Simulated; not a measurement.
# Al16P15, r2SCAN: a self-consistent calculation at fixed positions

Program: an electronic-structure code (development build), plane waves with its own PAW datasets. The cell is a crystal's, with a point defect. It was generated, and needn't be a real material.

## Input

Lengths are in Å, energies in eV and positions fractional. Keys for the starting density, mixing and convergence are left out.

```yaml
crystal:
  lattice:
    - [-5.44067629, 5.44067629, 5.44067629]
    - [5.44067629, -5.44067629, 5.44067629]
    - [5.44067629, 5.44067629, -5.44067629]
  atoms:
    - { symbol: Al, position: [0.0, 0.0, 0.0], spin: 0.25 }
    - { symbol: Al, position: [0.0, 0.25, 0.75], spin: 0.25 }
    - { symbol: Al, position: [0.0, 0.5, 0.5] }
    - { symbol: Al, position: [0.0, 0.75, 0.25] }
    - { symbol: Al, position: [0.25, 0.0, 0.75], spin: 0.25 }
    - { symbol: Al, position: [0.25, 0.25, 0.5] }
    - { symbol: Al, position: [0.25, 0.5, 0.25] }
    - { symbol: Al, position: [0.25, 0.75, 0.0] }
    - { symbol: Al, position: [0.5, 0.0, 0.5] }
    - { symbol: Al, position: [0.5, 0.25, 0.25] }
    - { symbol: Al, position: [0.5, 0.5, 0.0] }
    - { symbol: Al, position: [0.5, 0.75, 0.75] }
    - { symbol: Al, position: [0.75, 0.0, 0.25] }
    - { symbol: Al, position: [0.75, 0.25, 0.0] }
    - { symbol: Al, position: [0.75, 0.5, 0.75] }
    - { symbol: Al, position: [0.75, 0.75, 0.5], spin: 0.25 }
    - { symbol: P, position: [0.25, 0.25, 0.25] }
    - { symbol: P, position: [0.25, 0.5, 0.0] }
    - { symbol: P, position: [0.25, 0.75, 0.75] }
    - { symbol: P, position: [0.25, 0.0, 0.5] }
    - { symbol: P, position: [0.5, 0.25, 0.0] }
    - { symbol: P, position: [0.5, 0.5, 0.75] }
    - { symbol: P, position: [0.5, 0.75, 0.5] }
    - { symbol: P, position: [0.5, 0.0, 0.25] }
    - { symbol: P, position: [0.75, 0.25, 0.75] }
    - { symbol: P, position: [0.75, 0.5, 0.5] }
    - { symbol: P, position: [0.75, 0.75, 0.25] }
    - { symbol: P, position: [0.75, 0.0, 0.0] }
    - { symbol: P, position: [0.0, 0.25, 0.5] }
    - { symbol: P, position: [0.0, 0.5, 0.25] }
    - { symbol: P, position: [0.0, 0.75, 0.0] }
kpoints:
  mp_grid: { grid: [3, 3, 3], shift: [0.0, 0.0, 0.0] }
magnetization:
  spin_polarized: true
scf:
  occupations: { method: gaussian, width: 0.0343 }
hamiltonian:
  pseudopotentials: { kind: paw }
  xc: r2scan
basis:
  ecutwfc: 500
total_charge: 2
```

## Result

- Free energy: -20064.2575 eV per cell, -647.2341 eV per atom (its zero depends on the PAW datasets)
- Energy extrapolated to zero smearing: -20064.2566 eV per cell
- Valence electrons: 121
- k-points at the start of the run: 4
- Spin: collinear
- Total spin moment of the cell: about 1.0 μB

Electrons near each atom are the smooth valence density's integral over a sphere (radii in Å: Al 1.40, P 1.39). The spheres may overlap, only waves up to 11 Å⁻¹ are summed, and the values aren't ionic charges. The spin moments are the program's own, from other spheres that don't overlap.

| Atom | Electrons | Spin moment, μB |
|---|---|---|
| Al 1 | 2.06 | 0.02 |
| Al 2 | 2.06 | 0.02 |
| Al 3 | 2.30 | 0.00 |
| Al 4 | 2.30 | 0.00 |
| Al 5 | 2.06 | 0.02 |
| Al 6 | 2.30 | 0.00 |
| Al 7 | 2.30 | 0.00 |
| Al 8 | 2.30 | 0.00 |
| Al 9 | 2.30 | 0.00 |
| Al 10 | 2.30 | 0.00 |
| Al 11 | 2.30 | 0.00 |
| Al 12 | 2.30 | 0.00 |
| Al 13 | 2.30 | 0.00 |
| Al 14 | 2.30 | 0.00 |
| Al 15 | 2.30 | 0.00 |
| Al 16 | 2.06 | 0.02 |
| P 17 | 4.77 | 0.01 |
| P 18 | 4.77 | 0.01 |
| P 19 | 4.77 | 0.01 |
| P 20 | 4.77 | 0.01 |
| P 21 | 4.77 | 0.01 |
| P 22 | 4.77 | 0.01 |
| P 23 | 4.77 | 0.01 |
| P 24 | 4.77 | 0.01 |
| P 25 | 4.77 | 0.01 |
| P 26 | 4.77 | 0.01 |
| P 27 | 4.77 | 0.01 |
| P 28 | 4.77 | 0.01 |
| P 29 | 4.77 | 0.01 |
| P 30 | 4.77 | 0.01 |
| P 31 | 4.77 | 0.01 |

Long-wave Fourier components of the smooth valence density, as its integral over the cell times exp(-iG·r), in electrons:

| h k l | d, Å | Re | Im |
|---|---|---|---|
| 0 0 1 | 7.694 | 0.00 | -4.50 |
| 0 1 0 | 7.694 | -4.50 | 0.00 |
| 0 1 -1 | 7.694 | 0.00 | 4.50 |
| 1 0 0 | 7.694 | -4.50 | 0.00 |
| 1 0 -1 | 7.694 | 0.00 | 4.50 |
| 1 -1 0 | 7.694 | -4.50 | 0.00 |
| 1 1 -1 | 5.441 | 0.00 | 3.93 |
| 1 -1 1 | 5.441 | 0.00 | -3.93 |
| 1 -1 -1 | 5.441 | 0.00 | 3.93 |
| 0 1 1 | 4.442 | -0.08 | -3.47 |
| 0 1 -2 | 4.442 | 3.47 | -0.08 |
| 0 2 -1 | 4.442 | -0.08 | 3.47 |
| 1 0 1 | 4.442 | -0.08 | -3.47 |
| 1 0 -2 | 4.442 | 3.47 | -0.08 |

This state isn't known to be the ground state.
